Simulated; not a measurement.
# F6AlCs2, r2SCAN: a self-consistent calculation at fixed positions

Program: an electronic-structure code (development build), plane waves with its own PAW datasets. The cell is a known structure type with other elements put in, then strained and with its atoms displaced. It was generated, and needn't be a real material.

## Input

Lengths are in Å, energies in eV and positions fractional. Keys for the starting density, mixing and convergence are left out.

```yaml
crystal:
  lattice:
    - [0.00373, 4.374052, 4.398199]
    - [4.525731, -0.037459, 4.439388]
    - [4.516879, 4.406389, -0.028607]
  atoms:
    - { symbol: F, position: [0.783649, 0.20336, 0.200056] }
    - { symbol: F, position: [0.212485, 0.820354, 0.182592] }
    - { symbol: F, position: [0.215957, 0.789915, 0.800247] }
    - { symbol: F, position: [0.815297, 0.189374, 0.801909] }
    - { symbol: F, position: [0.188727, 0.203489, 0.801857] }
    - { symbol: F, position: [0.802682, 0.817499, 0.176037] }
    - { symbol: Al, position: [0.013414, 0.996514, 0.024487] }
    - { symbol: Cs, position: [0.246682, 0.246224, 0.25857] }
    - { symbol: Cs, position: [0.762608, 0.732004, 0.752078] }
kpoints:
  mp_grid: { grid: [4, 4, 4], shift: [0.5, 0.5, 0.0] }
magnetization:
  spin_polarized: false
scf:
  occupations: { method: fermi_dirac }
  lower_state_search: "off"
hamiltonian:
  pseudopotentials: { kind: paw }
  xc: r2scan
basis:
  ecutwfc: 500
```

## Result

- Free energy: -16780.5346 eV per cell, -1864.5038 eV per atom (its zero depends on the PAW datasets)
- Energy extrapolated to zero smearing: -16780.3961 eV per cell
- Valence electrons: 63
- k-points at the start of the run: 32
- Spin: not polarised

Electrons near each atom are the smooth valence density's integral over a sphere (radii in Å: F 0.96, Al 1.40, Cs 1.40). The spheres may overlap, only waves up to 11 Å⁻¹ are summed, and the values aren't ionic charges.

| Atom | Electrons |
|---|---|
| F 1 | 6.76 |
| F 2 | 6.84 |
| F 3 | 6.66 |
| F 4 | 6.67 |
| F 5 | 6.76 |
| F 6 | 6.73 |
| Al 7 | 6.08 |
| Cs 8 | 6.69 |
| Cs 9 | 6.69 |

Long-wave Fourier components of the smooth valence density, as its integral over the cell times exp(-iG·r), in electrons:

| h k l | d, Å | Re | Im |
|---|---|---|---|
| 0 1 0 | 5.176 | 14.3 | -0.39 |
| 0 0 1 | 5.163 | 15.1 | 0.32 |
| 1 1 1 | 5.117 | 14.2 | -0.40 |
| 1 0 0 | 5.112 | 13.5 | -0.40 |
| 0 1 1 | 4.519 | 5.50 | -0.49 |
| 1 1 0 | 4.433 | 6.47 | -1.32 |
| 1 0 1 | 4.409 | 6.37 | 1.94 |
| 1 2 1 | 3.169 | 0.48 | -0.85 |
| 1 0 -1 | 3.160 | 0.30 | -1.13 |
| 1 -1 0 | 3.158 | -0.06 | 1.00 |
| 1 1 2 | 3.154 | 0.65 | 0.68 |
| 0 1 -1 | 3.151 | 2.21 | 2.80 |
| 2 1 1 | 3.101 | 0.11 | 0.84 |
| 0 2 1 | 2.721 | 0.72 | -0.50 |

This state isn't known to be the ground state.
